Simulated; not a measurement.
# Al4I2La4, a composed functional: a self-consistent calculation at fixed positions

Program: an electronic-structure code (development build), plane waves with its own PAW datasets. The cell is strained, with displaced atoms. It was generated, and needn't be a real material.

## Input

Lengths are in Å, energies in eV and positions fractional. Keys for the starting density, mixing and convergence are left out.

```yaml
crystal:
  lattice:
    - [4.244093, 0.019739, -0.065016]
    - [-2.104952, 3.713062, 0.096128]
    - [-0.261815, 0.295828, 17.290811]
  atoms:
    - { symbol: Al, position: [0.637618, 0.336685, 0.008542] }
    - { symbol: Al, position: [0.347647, 0.699264, 0.505094] }
    - { symbol: Al, position: [0.659766, 0.321343, 0.494937] }
    - { symbol: Al, position: [0.264876, 0.666665, 0.990062] }
    - { symbol: I, position: [0.331458, 0.668393, 0.24761] }
    - { symbol: I, position: [0.681775, 0.33702, 0.739887] }
    - { symbol: La, position: [0.99625, 0.9818, 0.117839] }
    - { symbol: La, position: [0.989988, 0.004978, 0.612184] }
    - { symbol: La, position: [0.999136, 0.014987, 0.377266] }
    - { symbol: La, position: [0.009681, 0.007047, 0.883569] }
kpoints:
  mp_grid: { grid: [5, 5, 1], shift: [0.0, 0.5, 0.5] }
magnetization:
  spin_polarized: false
scf:
  occupations: { method: fermi_dirac, width: 0.0751 }
  lower_state_search: "off"
hamiltonian:
  pseudopotentials: { kind: paw }
  xc: { exchange: r2scan, correlation: pbe }
basis:
  ecutwfc: 500
```

## Result

- Free energy: -42281.6587 eV per cell, -4228.1659 eV per atom (its zero depends on the PAW datasets)
- Energy extrapolated to zero smearing: -42281.6325 eV per cell
- Valence electrons: 90
- k-points at the start of the run: 13
- Spin: not polarised

Electrons near each atom are the smooth valence density's integral over a sphere (radii in Å: Al 1.40, I 1.40, La 1.40). The spheres may overlap, only waves up to 11 Å⁻¹ are summed, and the values aren't ionic charges.

| Atom | Electrons |
|---|---|
| Al 1 | 2.40 |
| Al 2 | 2.42 |
| Al 3 | 2.41 |
| Al 4 | 2.43 |
| I 5 | 15.20 |
| I 6 | 15.18 |
| La 7 | 8.24 |
| La 8 | 8.27 |
| La 9 | 8.22 |
| La 10 | 8.25 |

Long-wave Fourier components of the smooth valence density, as the integral over the cell of the density times exp(-iG·r), in electrons:

| h k l | d, Å | Re | Im |
|---|---|---|---|
| 0 0 1 | 17.277 | -0.79 | -0.59 |
| 0 0 2 | 8.639 | -17.4 | -2.34 |
| 0 0 3 | 5.759 | 2.11 | 1.37 |
| 0 0 4 | 4.319 | 5.83 | 2.65 |
| 0 1 0 | 3.721 | 7.66 | -0.04 |
| 1 0 0 | 3.702 | 8.81 | 0.40 |
| 1 -1 0 | 3.670 | 6.09 | 0.30 |
| 0 1 1 | 3.664 | 20.4 | 0.92 |
| 1 0 -1 | 3.627 | 21.1 | -2.15 |
| 1 -1 -1 | 3.622 | -18.8 | 0.04 |
| 1 0 1 | 3.612 | -19.8 | -0.93 |
| 0 1 -1 | 3.612 | -20.1 | 2.09 |
| 1 -1 1 | 3.558 | 19.3 | -1.54 |
| 0 1 2 | 3.461 | 11.8 | 0.71 |

This state isn't known to be the ground state.
